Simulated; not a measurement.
# TbN, a composed functional: a self-consistent calculation at fixed positions

Program: an electronic-structure code (development build), plane waves with its own PAW datasets. The cell is a known structure type with other elements put in, at an estimated volume. It was generated, and needn't be a real material.

## Input

Lengths are in Å, energies in eV and positions fractional. Keys for the starting density, mixing and convergence are left out.

```yaml
crystal:
  lattice:
    - [0.0, 2.441862, 2.441862]
    - [2.441862, 0.0, 2.441862]
    - [2.441862, 2.441862, 0.0]
  atoms:
    - { symbol: Tb, position: [0.0, 0.0, 0.0] }
    - { symbol: "N", position: [0.5, 0.5, 0.5] }
kpoints:
  mp_grid: { grid: [6, 6, 6], shift: [0.0, 0.0, 0.0] }
magnetization:
  spin_polarized: false
scf:
  occupations: { method: fermi_dirac }
  lower_state_search: "off"
hamiltonian:
  pseudopotentials: { kind: paw }
  xc: { exchange: slater, correlation: pbe }
basis:
  ecutwfc: 420
```

## Result

- Free energy: -10024.8296 eV per cell, -5012.4148 eV per atom (its zero depends on the PAW datasets)
- Energy extrapolated to zero smearing: -10024.4841 eV per cell
- Valence electrons: 24
- k-points at the start of the run: 16
- Spin: not polarised

Electrons near each atom are the smooth valence density's integral over a sphere (radii in Å: Tb 1.40, N 1.02). The spheres may overlap, only waves up to 11 Å⁻¹ are summed, and the values aren't ionic charges.

| Atom | Electrons |
|---|---|
| Tb 1 | 17.01 |
| N 2 | 4.69 |

Long-wave Fourier components of the smooth valence density, as its integral over the cell times exp(-iG·r), in electrons:

| h k l | d, Å | Re | Im |
|---|---|---|---|
| 0 1 0 | 2.820 | 7.80 | 0.00 |
| 1 0 0 | 2.820 | 7.80 | 0.00 |
| 1 1 1 | 2.820 | 7.80 | 0.00 |
| 0 0 1 | 2.820 | 7.80 | 0.00 |
| 0 1 1 | 2.442 | 12.4 | 0.00 |
| 1 0 1 | 2.442 | 12.4 | 0.00 |
| 1 1 0 | 2.442 | 12.4 | 0.00 |
| 1 -1 0 | 1.727 | 7.48 | 0.00 |
| 1 2 1 | 1.727 | 7.48 | 0.00 |
| 2 1 1 | 1.727 | 7.48 | 0.00 |
| 0 1 -1 | 1.727 | 7.48 | 0.00 |
| 1 0 -1 | 1.727 | 7.48 | 0.00 |
| 1 1 2 | 1.727 | 7.48 | 0.00 |
| 0 2 1 | 1.472 | 3.54 | 0.00 |

This state isn't known to be the ground state.
